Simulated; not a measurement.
# Ge2Fe2Pr, PBE: a self-consistent calculation at fixed positions

Program: an electronic-structure code (development build), plane waves with its own PAW datasets. The cell is a known structure type with other elements put in, then strained and with its atoms displaced. It was generated, and needn't be a real material.

## Input

Lengths are in Å, energies in eV and positions fractional. Keys for the starting density, mixing and convergence are left out.

```yaml
crystal:
  lattice:
    - [0.002842, 4.101605, 0.02399]
    - [4.096246, 0.002842, 0.009794]
    - [2.036613, 2.020549, -5.319921]
  atoms:
    - { symbol: Ge, position: [0.384098, 0.416355, 0.207456] }
    - { symbol: Ge, position: [0.615774, 0.614189, 0.760593] }
    - { symbol: Fe, position: [0.751816, 0.225118, 0.500417] }
    - { symbol: Fe, position: [0.22065, 0.740723, 0.512504] }
    - { symbol: Pr, position: [0.975401, 0.992033, 0.038498] }
kpoints:
  mp_grid: { grid: [5, 5, 4], shift: [0.0, 0.0, 0.0] }
magnetization:
  spin_polarized: false
scf:
  occupations: { method: fermi_dirac }
  lower_state_search: "off"
hamiltonian:
  pseudopotentials: { kind: paw }
  xc: pbe
basis:
  ecutwfc: 420
```

## Result

- Free energy: -24486.1775 eV per cell, -4897.2355 eV per atom (its zero depends on the PAW datasets)
- Energy extrapolated to zero smearing: -24485.8986 eV per cell
- Valence electrons: 73
- k-points at the start of the run: 51
- Spin: not polarised

Electrons near each atom are the smooth valence density's integral over a sphere (radii in Å: Ge 1.40, Fe 1.40, Pr 1.40). The spheres may overlap, only waves up to 11 Å⁻¹ are summed, and the values aren't ionic charges.

| Atom | Electrons |
|---|---|
| Ge 1 | 13.22 |
| Ge 2 | 13.27 |
| Fe 3 | 15.60 |
| Fe 4 | 15.60 |
| Pr 5 | 10.45 |

Long-wave Fourier components of the smooth valence density, as the integral over the cell of the density times exp(-iG·r), in electrons:

| h k l | d, Å | Re | Im |
|---|---|---|---|
| 0 0 1 | 5.337 | -15.1 | -0.76 |
| 1 0 0 | 3.844 | -6.40 | 1.36 |
| 0 1 0 | 3.830 | -8.97 | 2.21 |
| 0 1 1 | 3.818 | -10.4 | -1.65 |
| 1 0 1 | 3.813 | -11.1 | -2.44 |
| 1 1 1 | 2.900 | 2.03 | -3.57 |
| 1 -1 0 | 2.896 | 1.81 | 2.84 |
| 1 0 -1 | 2.703 | 11.0 | 0.48 |
| 0 1 -1 | 2.692 | 12.0 | -0.25 |
| 0 1 2 | 2.680 | 17.2 | -0.79 |
| 1 0 2 | 2.672 | 13.4 | 0.26 |
| 0 0 2 | 2.668 | 8.35 | -7.31 |
| 1 1 0 | 2.561 | 28.2 | 4.47 |
| 1 -1 -1 | 2.551 | 25.2 | 1.82 |

This state isn't known to be the ground state. Spin polarisation was switched off, and a magnetic state may lie much lower.
